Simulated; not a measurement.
# NaYSe2, ωPBEh: a self-consistent calculation at fixed positions

Program: an electronic-structure code (development build), plane waves with its own PAW datasets. The cell is a crystal's, with a point defect. It was generated, and needn't be a real material.

## Input

Lengths are in Å, energies in eV and positions fractional. Keys for the starting density, mixing and convergence are left out.

```yaml
crystal:
  lattice:
    - [1.944279, 3.363047, -0.002783]
    - [-1.946409, 3.364277, 0.000897]
    - [-0.005995, -2.244424, 7.076437]
  atoms:
    - { symbol: Na, position: [0.51219, 0.5136, 0.496742] }
    - { symbol: "Y", position: [0.022235, 0.96053, 0.0018] }
    - { symbol: Se, position: [0.273665, 0.255454, 0.805234] }
    - { symbol: Se, position: [0.720056, 0.746187, 0.194172] }
kpoints:
  mp_grid: { grid: [3, 3, 2], shift: [0, 0, 0] }
magnetization:
  spin_polarized: false
scf:
  occupations: { method: fermi_dirac }
hamiltonian:
  pseudopotentials: { kind: paw }
  xc: wpbeh
basis:
  ecutwfc: 420
```

## Result

The hybrid ran on the mesh above. Its free energy and density were then corrected to a 5×5×3 mesh, by adding the change that a PBE run showed between the two meshes.

- Free energy: -16283.7469 eV per cell, -4070.9367 eV per atom (its zero depends on the PAW datasets)
- Valence electrons: 52
- k-points at the start of the run: 10
- Spin: not polarised

Electrons near each atom are the smooth valence density's integral over a sphere (radii in Å: Na 1.40, Y 1.40, Se 1.40). The spheres may overlap, only waves up to 11 Å⁻¹ are summed, and the values aren't ionic charges.

| Atom | Electrons |
|---|---|
| Na 1 | 8.21 |
| Y 2 | 9.22 |
| Se 3 | 15.32 |
| Se 4 | 15.35 |

Long-wave Fourier components of the smooth valence density, as the integral over the cell of the density times exp(-iG·r), in electrons:

| h k l | d, Å | Re | Im |
|---|---|---|---|
| 0 0 1 | 7.076 | 11.2 | -0.25 |
| 0 0 2 | 3.538 | -5.31 | 0.08 |
| 0 1 0 | 3.328 | -1.90 | 2.05 |
| 1 0 0 | 3.325 | -5.04 | -0.37 |
| 1 1 -1 | 3.322 | -4.53 | 1.92 |
| 1 0 -1 | 3.211 | -10.1 | -1.80 |
| 0 1 -1 | 3.210 | -9.50 | 0.90 |
| 1 1 0 | 3.206 | -10.1 | -0.82 |
| 0 1 1 | 2.846 | 31.0 | 0.66 |
| 1 1 -2 | 2.842 | 29.8 | -0.47 |
| 1 0 1 | 2.841 | 29.7 | -0.70 |
| 1 0 -2 | 2.641 | -11.9 | 0.04 |
| 0 1 -2 | 2.637 | -14.3 | 2.13 |
| 1 1 1 | 2.636 | -12.2 | 1.17 |

This state isn't known to be the ground state.
